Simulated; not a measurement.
# F6KVRb2, r2SCAN +U: a self-consistent calculation at fixed positions

Program: an electronic-structure code (development build), plane waves with its own PAW datasets. The cell is a known structure type with other elements put in, then strained and with its atoms displaced. It was generated, and needn't be a real material.

## Input

Lengths are in Å, energies in eV and positions fractional. Keys for the starting density, mixing and convergence are left out.

```yaml
crystal:
  lattice:
    - [0.2376, 4.330261, 4.558056]
    - [4.693397, -0.093025, 4.888682]
    - [4.618706, 4.586196, -0.018335]
  atoms:
    - { symbol: F, position: [0.784161, 0.208026, 0.224962] }
    - { symbol: F, position: [0.19184, 0.80772, 0.199698] }
    - { symbol: F, position: [0.220552, 0.793602, 0.772785] }
    - { symbol: F, position: [0.780501, 0.211898, 0.784763] }
    - { symbol: F, position: [0.227281, 0.199999, 0.776542] }
    - { symbol: F, position: [0.811817, 0.776889, 0.192516] }
    - { symbol: K, position: [0.507428, 0.49935, 0.493116] }
    - { symbol: V, position: [0.977922, 0.000977, 0.017083] }
    - { symbol: Rb, position: [0.253382, 0.250445, 0.25849] }
    - { symbol: Rb, position: [0.752514, 0.742822, 0.750436] }
kpoints:
  mp_grid: { grid: [4, 4, 4], shift: [0.5, 0.0, 0.0] }
magnetization:
  spin_polarized: false
scf:
  occupations: { method: fermi_dirac, width: 0.1133 }
  lower_state_search: "off"
hamiltonian:
  pseudopotentials: { kind: paw }
  xc: r2scan
  hubbard:
    projectors: all-electron-ortho-atomic
    sites: [{ species: V, l: d, u_eff: 1.41 }]
basis:
  ecutwfc: 500
```

## Result

- Free energy: -15885.2142 eV per cell, -1588.5214 eV per atom (its zero depends on the PAW datasets)
- Energy extrapolated to zero smearing: -15885.1668 eV per cell
- Valence electrons: 82
- k-points at the start of the run: 32
- Spin: not polarised

Electrons near each atom are the smooth valence density's integral over a sphere (radii in Å: F 0.96, K 1.40, V 1.40, Rb 1.40). The spheres may overlap, only waves up to 11 Å⁻¹ are summed, and the values aren't ionic charges.

| Atom | Electrons |
|---|---|
| F 1 | 6.76 |
| F 2 | 6.79 |
| F 3 | 6.72 |
| F 4 | 6.74 |
| F 5 | 6.71 |
| F 6 | 6.76 |
| K 7 | 7.86 |
| V 8 | 13.16 |
| Rb 9 | 7.43 |
| Rb 10 | 7.43 |

Eigenvalues of the Hubbard occupation matrices (for one spin):

- V 8 3d: 0.11 0.13 0.18 0.21 0.94

Long-wave Fourier components of the smooth valence density, as its integral over the cell times exp(-iG·r), in electrons:

| h k l | d, Å | Re | Im |
|---|---|---|---|
| 0 1 0 | 5.475 | 14.0 | -0.19 |
| 0 0 1 | 5.372 | 12.2 | -0.79 |
| 1 1 1 | 5.341 | 13.6 | 0.63 |
| 1 0 0 | 4.983 | 13.0 | 1.56 |
| 1 1 0 | 4.714 | 19.0 | 1.67 |
| 0 1 1 | 4.527 | 18.3 | 1.26 |
| 1 0 1 | 4.493 | 19.6 | -1.05 |
| 0 1 -1 | 3.385 | 15.5 | 2.35 |
| 1 2 1 | 3.385 | 14.9 | -0.77 |
| 1 1 2 | 3.254 | 13.9 | -0.47 |
| 1 0 -1 | 3.157 | 13.3 | 4.48 |
| 2 1 1 | 3.133 | 14.0 | -0.40 |
| 1 -1 0 | 3.127 | 13.9 | -2.92 |
| 1 2 0 | 2.930 | 3.08 | 0.87 |

This state isn't known to be the ground state.
